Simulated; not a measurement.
# Si8Mn8, revPBE: a self-consistent calculation at fixed positions

Program: an electronic-structure code (development build), plane waves with its own PAW datasets. The cell is a known structure type with other elements put in, at an estimated volume. It was generated, and needn't be a real material.

## Input

Lengths are in Å, energies in eV and positions fractional. Keys for the starting density, mixing and convergence are left out.

```yaml
crystal:
  lattice:
    - [8.095415, 0.0, 0.0]
    - [0.0, 8.095415, 0.0]
    - [0.0, 0.0, 4.513732]
  atoms:
    - { symbol: Si, position: [0.069, 0.069, 0.63] }
    - { symbol: Si, position: [0.431, 0.069, 0.13] }
    - { symbol: Si, position: [0.431, 0.431, 0.63] }
    - { symbol: Si, position: [0.069, 0.431, 0.13] }
    - { symbol: Si, position: [0.569, 0.931, 0.87] }
    - { symbol: Si, position: [0.931, 0.931, 0.37] }
    - { symbol: Si, position: [0.931, 0.569, 0.87] }
    - { symbol: Si, position: [0.569, 0.569, 0.37] }
    - { symbol: Mn, position: [0.1268, 0.1268, 0.133] }
    - { symbol: Mn, position: [0.3732, 0.1268, 0.633] }
    - { symbol: Mn, position: [0.3732, 0.3732, 0.133] }
    - { symbol: Mn, position: [0.1268, 0.3732, 0.633] }
    - { symbol: Mn, position: [0.6268, 0.8732, 0.367] }
    - { symbol: Mn, position: [0.8732, 0.8732, 0.867] }
    - { symbol: Mn, position: [0.8732, 0.6268, 0.367] }
    - { symbol: Mn, position: [0.6268, 0.6268, 0.867] }
kpoints:
  mp_grid: { grid: [3, 3, 4], shift: [0.0, 0.0, 0.0] }
magnetization:
  spin_polarized: false
scf:
  occupations: { method: fermi_dirac, width: 0.0407 }
  lower_state_search: "off"
hamiltonian:
  pseudopotentials: { kind: paw }
  xc: revpbe
basis:
  ecutwfc: 420
```

## Result

- Free energy: -36313.8278 eV per cell, -2269.6142 eV per atom (its zero depends on the PAW datasets)
- Energy extrapolated to zero smearing: -36313.7525 eV per cell
- Valence electrons: 152
- k-points at the start of the run: 9
- Spin: not polarised

Electrons near each atom are the smooth valence density's integral over a sphere (radii in Å: Si 1.40, Mn 1.40). The spheres may overlap, only waves up to 11 Å⁻¹ are summed, and the values aren't ionic charges.

| Atom | Electrons |
|---|---|
| Si 1 | 3.95 |
| Si 2 | 3.95 |
| Si 3 | 3.95 |
| Si 4 | 3.95 |
| Si 5 | 3.95 |
| Si 6 | 3.95 |
| Si 7 | 3.95 |
| Si 8 | 3.95 |
| Mn 9 | 14.63 |
| Mn 10 | 14.63 |
| Mn 11 | 14.63 |
| Mn 12 | 14.63 |
| Mn 13 | 14.63 |
| Mn 14 | 14.63 |
| Mn 15 | 14.63 |
| Mn 16 | 14.63 |

Long-wave Fourier components of the smooth valence density, as its integral over the cell times exp(-iG·r), in electrons:

| h k l | d, Å | Re | Im |
|---|---|---|---|
| 1 1 0 | 5.724 | -58.7 | 0.00 |
| 1 -1 0 | 5.724 | 58.7 | 0.00 |
| 0 2 0 | 4.048 | 8.01 | 0.00 |
| 2 0 0 | 4.048 | 8.01 | 0.00 |
| 1 1 1 | 3.544 | 22.6 | 0.00 |
| 1 1 -1 | 3.544 | 22.6 | 0.00 |
| 1 -1 1 | 3.544 | 22.6 | 0.00 |
| 1 -1 -1 | 3.544 | 22.6 | 0.00 |
| 2 2 0 | 2.862 | 3.61 | 0.00 |
| 2 -2 0 | 2.862 | 3.61 | 0.00 |
| 1 2 1 | 2.824 | -37.9 | 0.00 |
| 1 2 -1 | 2.824 | 37.9 | 0.00 |
| 1 -2 1 | 2.824 | 37.9 | 0.00 |
| 1 -2 -1 | 2.824 | -37.9 | 0.00 |

This state isn't known to be the ground state.
